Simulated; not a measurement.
# GdB2Ni3, r2SCAN: a self-consistent calculation at fixed positions

Program: an electronic-structure code (development build), plane waves with its own PAW datasets. The cell is a known structure type with other elements put in, then strained and with its atoms displaced. It was generated, and needn't be a real material.

## Input

Lengths are in Å, energies in eV and positions fractional. Keys for the starting density, mixing and convergence are left out.

```yaml
crystal:
  lattice:
    - [5.460015, 0.074292, 0.084021]
    - [-2.665669, 4.574876, -0.04977]
    - [0.046255, -0.004932, 3.059835]
  atoms:
    - { symbol: Gd, position: [0.985039, 0.97626, 0.931823] }
    - { symbol: B, position: [0.347548, 0.685024, 0.01088] }
    - { symbol: B, position: [0.701678, 0.334132, 0.952658] }
    - { symbol: Ni, position: [0.460319, 0.038407, 0.443189] }
    - { symbol: Ni, position: [0.481526, 0.442184, 0.491677] }
    - { symbol: Ni, position: [0.031376, 0.481179, 0.493755] }
kpoints:
  mp_grid: { grid: [4, 4, 6], shift: [0.5, 0.0, 0.0] }
magnetization:
  spin_polarized: false
scf:
  occupations: { method: fermi_dirac, width: 0.0667 }
hamiltonian:
  pseudopotentials: { kind: paw }
  xc: r2scan
basis:
  ecutwfc: 500
```

## Result

- Free energy: -27187.4005 eV per cell, -4531.2334 eV per atom (its zero depends on the PAW datasets)
- Energy extrapolated to zero smearing: -27187.3479 eV per cell
- Valence electrons: 78
- k-points at the start of the run: 48
- Spin: not polarised

Electrons near each atom are the smooth valence density's integral over a sphere (radii in Å: Gd 1.40, B 1.15, Ni 1.38). The spheres may overlap, only waves up to 11 Å⁻¹ are summed, and the values aren't ionic charges.

| Atom | Electrons |
|---|---|
| Gd 1 | 15.92 |
| B 2 | 2.62 |
| B 3 | 2.74 |
| Ni 4 | 18.17 |
| Ni 5 | 18.03 |
| Ni 6 | 17.92 |

Long-wave Fourier components of the smooth valence density, as its integral over the cell times exp(-iG·r), in electrons:

| h k l | d, Å | Re | Im |
|---|---|---|---|
| 1 0 0 | 4.754 | -3.57 | -7.33 |
| 1 -1 0 | 4.640 | -2.40 | -6.99 |
| 0 1 0 | 4.611 | -3.38 | -9.15 |
| 0 0 1 | 3.059 | -27.9 | -1.30 |
| 2 -1 0 | 2.728 | -2.91 | 16.6 |
| 1 1 0 | 2.710 | -2.95 | 8.67 |
| 1 -2 0 | 2.647 | 2.83 | -8.53 |
| 1 0 1 | 2.602 | 17.1 | 16.0 |
| 1 -1 1 | 2.587 | 15.7 | 11.8 |
| 0 1 -1 | 2.554 | 21.5 | 9.63 |
| 0 1 1 | 2.544 | 18.4 | 10.4 |
| 1 0 -1 | 2.544 | 20.8 | -0.44 |
| 1 -1 -1 | 2.522 | 18.6 | -2.87 |
| 2 0 0 | 2.377 | 40.3 | 5.63 |

This state isn't known to be the ground state.
